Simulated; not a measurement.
# Ba2Y2Ag2Se6, r2SCAN: a self-consistent calculation at fixed positions

Program: an electronic-structure code (development build), plane waves with its own PAW datasets. The cell is a known structure type with other elements put in, at an estimated volume. It was generated, and needn't be a real material.

## Input

Lengths are in Å, energies in eV and positions fractional. Keys for the starting density, mixing and convergence are left out.

```yaml
crystal:
  lattice:
    - [4.335409, 0.0, 0.0]
    - [2.167705, -7.192598, 0.0]
    - [0.0, 0.0, -10.97675]
  atoms:
    - { symbol: Ba, position: [0.75483, 0.49034, 0.75] }
    - { symbol: Ba, position: [0.24517, 0.50966, 0.25] }
    - { symbol: "Y", position: [0.0, 0.0, 0.0] }
    - { symbol: "Y", position: [0.0, 0.0, 0.5] }
    - { symbol: Ag, position: [0.46833, 0.06334, 0.75] }
    - { symbol: Ag, position: [0.53167, 0.93666, 0.25] }
    - { symbol: Se, position: [0.36053, 0.27894, 0.94967] }
    - { symbol: Se, position: [0.63947, 0.72106, 0.44967] }
    - { symbol: Se, position: [0.63947, 0.72106, 0.05033] }
    - { symbol: Se, position: [0.36053, 0.27894, 0.55033] }
    - { symbol: Se, position: [0.07954, 0.84092, 0.75] }
    - { symbol: Se, position: [0.92046, 0.15908, 0.25] }
kpoints:
  mp_grid: { grid: [4, 3, 2], shift: [0.0, 0.0, 0.0] }
magnetization:
  spin_polarized: false
scf:
  occupations: { method: gaussian, width: 0.0436 }
  lower_state_search: "off"
hamiltonian:
  pseudopotentials: { kind: paw }
  xc: r2scan
basis:
  ecutwfc: 500
```

## Result

- Free energy: -67746.4968 eV per cell, -5645.5414 eV per atom (its zero depends on the PAW datasets)
- Energy extrapolated to zero smearing: -67746.4968 eV per cell
- Valence electrons: 176
- k-points at the start of the run: 14
- Spin: not polarised

Electrons near each atom are the smooth valence density's integral over a sphere (radii in Å: Ba 1.40, Y 1.40, Ag 1.40, Se 1.40). The spheres may overlap, only waves up to 11 Å⁻¹ are summed, and the values aren't ionic charges.

| Atom | Electrons |
|---|---|
| Ba 1 | 7.29 |
| Ba 2 | 7.29 |
| Y 3 | 8.63 |
| Y 4 | 8.63 |
| Ag 5 | 18.09 |
| Ag 6 | 18.09 |
| Se 7 | 15.05 |
| Se 8 | 15.05 |
| Se 9 | 15.05 |
| Se 10 | 15.05 |
| Se 11 | 15.12 |
| Se 12 | 15.12 |

Long-wave Fourier components of the smooth valence density, as its integral over the cell times exp(-iG·r), in electrons:

| h k l | d, Å | Re | Im |
|---|---|---|---|
| 0 1 0 | 7.193 | 40.3 | 0.00 |
| 0 1 1 | 6.016 | 7.41 | 0.00 |
| 0 1 -1 | 6.016 | -7.41 | 0.00 |
| 0 0 2 | 5.488 | -12.8 | 0.00 |
| 0 1 2 | 4.363 | -24.9 | 0.00 |
| 0 1 -2 | 4.363 | -24.9 | 0.00 |
| 1 0 0 | 4.151 | -26.0 | 0.00 |
| 1 1 0 | 4.151 | -26.0 | 0.00 |
| 1 0 1 | 3.883 | 20.1 | 0.00 |
| 1 0 -1 | 3.883 | -20.1 | 0.00 |
| 1 1 1 | 3.883 | -20.1 | 0.00 |
| 1 1 -1 | 3.883 | 20.1 | 0.00 |
| 0 2 0 | 3.596 | -14.6 | 0.00 |
| 0 2 1 | 3.418 | -8.19 | 0.00 |

This state isn't known to be the ground state.
